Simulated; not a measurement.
# F6ReK2, a composed functional: a self-consistent calculation at fixed positions

Program: an electronic-structure code (development build), plane waves with its own PAW datasets. The cell is a slab in vacuum. It was generated, and needn't be a real material.

## Input

Lengths are in Å, energies in eV and positions fractional. Keys for the starting density, mixing and convergence are left out.

```yaml
crystal:
  lattice:
    - [5.89836, 0.0, 0.0]
    - [-3.039068, 6.810914, 0.0]
    - [0.0, 0.0, 15.225359]
  atoms:
    - { symbol: F, position: [0.710966, 0.898118, 0.03043] }
    - { symbol: F, position: [0.194566, 0.922856, 0.027725] }
    - { symbol: F, position: [0.305429, 0.622012, 0.143892] }
    - { symbol: F, position: [0.40448, 0.290463, 0.069519] }
    - { symbol: F, position: [0.972354, 0.008262, 0.176347] }
    - { symbol: F, position: [0.905899, 0.290567, 0.066055] }
    - { symbol: Re, position: [0.041711, 0.083857, 0.051536] }
    - { symbol: K, position: [0.524723, 0.058404, 0.186286] }
    - { symbol: K, position: [0.810898, 0.598299, 0.130234] }
kpoints:
  mp_grid: { grid: [4, 3, 1], shift: [0.5, 0.5, 0.0] }
magnetization:
  spin_polarized: false
scf:
  occupations: { method: fermi_dirac }
  lower_state_search: "off"
hamiltonian:
  pseudopotentials: { kind: paw }
  xc: { exchange: slater, correlation: pbe }
basis:
  ecutwfc: 420
```

## Result

- Free energy: -18176.7650 eV per cell, -2019.6406 eV per atom (its zero depends on the PAW datasets)
- Energy extrapolated to zero smearing: -18176.5957 eV per cell
- Valence electrons: 75
- k-points at the start of the run: 6
- Spin: not polarised

Electrons near each atom are the smooth valence density's integral over a sphere (radii in Å: F 0.96, Re 1.40, K 1.40). The spheres may overlap, only waves up to 11 Å⁻¹ are summed, and the values aren't ionic charges.

| Atom | Electrons |
|---|---|
| F 1 | 6.66 |
| F 2 | 6.72 |
| F 3 | 6.57 |
| F 4 | 6.62 |
| F 5 | 6.64 |
| F 6 | 6.63 |
| Re 7 | 14.13 |
| K 8 | 7.78 |
| K 9 | 7.79 |

Long-wave Fourier components of the smooth valence density, as the integral over the cell of the density times exp(-iG·r), in electrons:

| h k l | d, Å | Re | Im |
|---|---|---|---|
| 0 0 1 | 15.225 | 57.1 | -38.9 |
| 0 0 2 | 7.613 | 20.5 | -49.1 |
| 0 1 0 | 6.811 | 21.5 | -6.07 |
| 0 1 1 | 6.217 | 14.7 | -14.1 |
| 0 1 -1 | 6.217 | 18.5 | 2.04 |
| 1 -1 0 | 5.439 | 11.4 | 2.17 |
| 1 0 0 | 5.386 | 11.8 | -0.55 |
| 1 -1 1 | 5.122 | 12.6 | -0.71 |
| 1 -1 -1 | 5.122 | 10.8 | 4.34 |
| 1 0 1 | 5.078 | 12.3 | -4.30 |
| 1 0 -1 | 5.078 | 11.0 | 1.90 |
| 0 1 2 | 5.076 | 5.00 | -12.9 |
| 0 1 -2 | 5.076 | 13.1 | 1.01 |
| 0 0 3 | 5.075 | -3.24 | -32.4 |

This state isn't known to be the ground state.
